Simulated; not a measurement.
# Hf4C4, a composed functional: a self-consistent calculation at fixed positions

Program: an electronic-structure code (development build), plane waves with its own PAW datasets. The cell is strained, with displaced atoms. It was generated, and needn't be a real material.

## Input

Lengths are in Å, energies in eV and positions fractional. Keys for the starting density, mixing and convergence are left out.

```yaml
crystal:
  lattice:
    - [-2.174281, -0.009466, 2.201635]
    - [2.249124, -4.430467, 2.29541]
    - [2.204769, 4.367179, 2.21319]
  atoms:
    - { symbol: Hf, position: [0.989308, 0.998489, 0.995128] }
    - { symbol: Hf, position: [0.029761, 0.527959, 0.517849] }
    - { symbol: Hf, position: [0.515551, 0.990278, 0.493738] }
    - { symbol: Hf, position: [0.502388, 0.497136, 0.999587] }
    - { symbol: C, position: [0.947288, 0.262006, 0.744373] }
    - { symbol: C, position: [0.995141, 0.740085, 0.231947] }
    - { symbol: C, position: [0.492471, 0.236934, 0.261365] }
    - { symbol: C, position: [0.50254, 0.756031, 0.767669] }
kpoints:
  mp_grid: { grid: [6, 4, 4], shift: [0.0, 0.5, 0.0] }
magnetization:
  spin_polarized: false
scf:
  occupations: { method: fermi_dirac }
  lower_state_search: "off"
hamiltonian:
  pseudopotentials: { kind: paw }
  xc: { exchange: pbe, correlation: lyp }
basis:
  ecutwfc: 420
```

## Result

- Free energy: -63845.5682 eV per cell, -7980.6960 eV per atom (its zero depends on the PAW datasets)
- Energy extrapolated to zero smearing: -63845.5491 eV per cell
- Valence electrons: 120
- k-points at the start of the run: 48
- Spin: not polarised

Electrons near each atom are the smooth valence density's integral over a sphere (radii in Å: Hf 1.40, C 1.06). The spheres may overlap, only waves up to 11 Å⁻¹ are summed, and the values aren't ionic charges.

| Atom | Electrons |
|---|---|
| Hf 1 | 24.80 |
| Hf 2 | 24.75 |
| Hf 3 | 24.76 |
| Hf 4 | 24.85 |
| C 5 | 4.17 |
| C 6 | 4.22 |
| C 7 | 4.10 |
| C 8 | 4.30 |

Long-wave Fourier components of the smooth valence density, as its integral over the cell times exp(-iG·r), in electrons:

| h k l | d, Å | Re | Im |
|---|---|---|---|
| 0 1 0 | 5.191 | 0.25 | 5.09 |
| 0 0 1 | 5.093 | 0.56 | 2.35 |
| 0 1 -1 | 4.398 | -0.06 | -1.31 |
| 0 1 1 | 3.168 | -0.70 | -5.89 |
| 1 0 0 | 3.094 | -0.41 | 0.75 |
| 0 2 -1 | 2.682 | 1.42 | 2.89 |
| 1 1 0 | 2.674 | 0.97 | 7.63 |
| 1 0 1 | 2.652 | -0.10 | 5.41 |
| 1 -1 0 | 2.642 | -0.91 | 2.94 |
| 0 1 -2 | 2.641 | -0.14 | -2.14 |
| 1 0 -1 | 2.637 | 0.77 | 0.01 |
| 0 2 0 | 2.595 | 53.4 | -2.77 |
| 0 0 2 | 2.546 | 53.3 | -1.06 |
| 1 1 -1 | 2.538 | 53.1 | -5.24 |

This state isn't known to be the ground state.
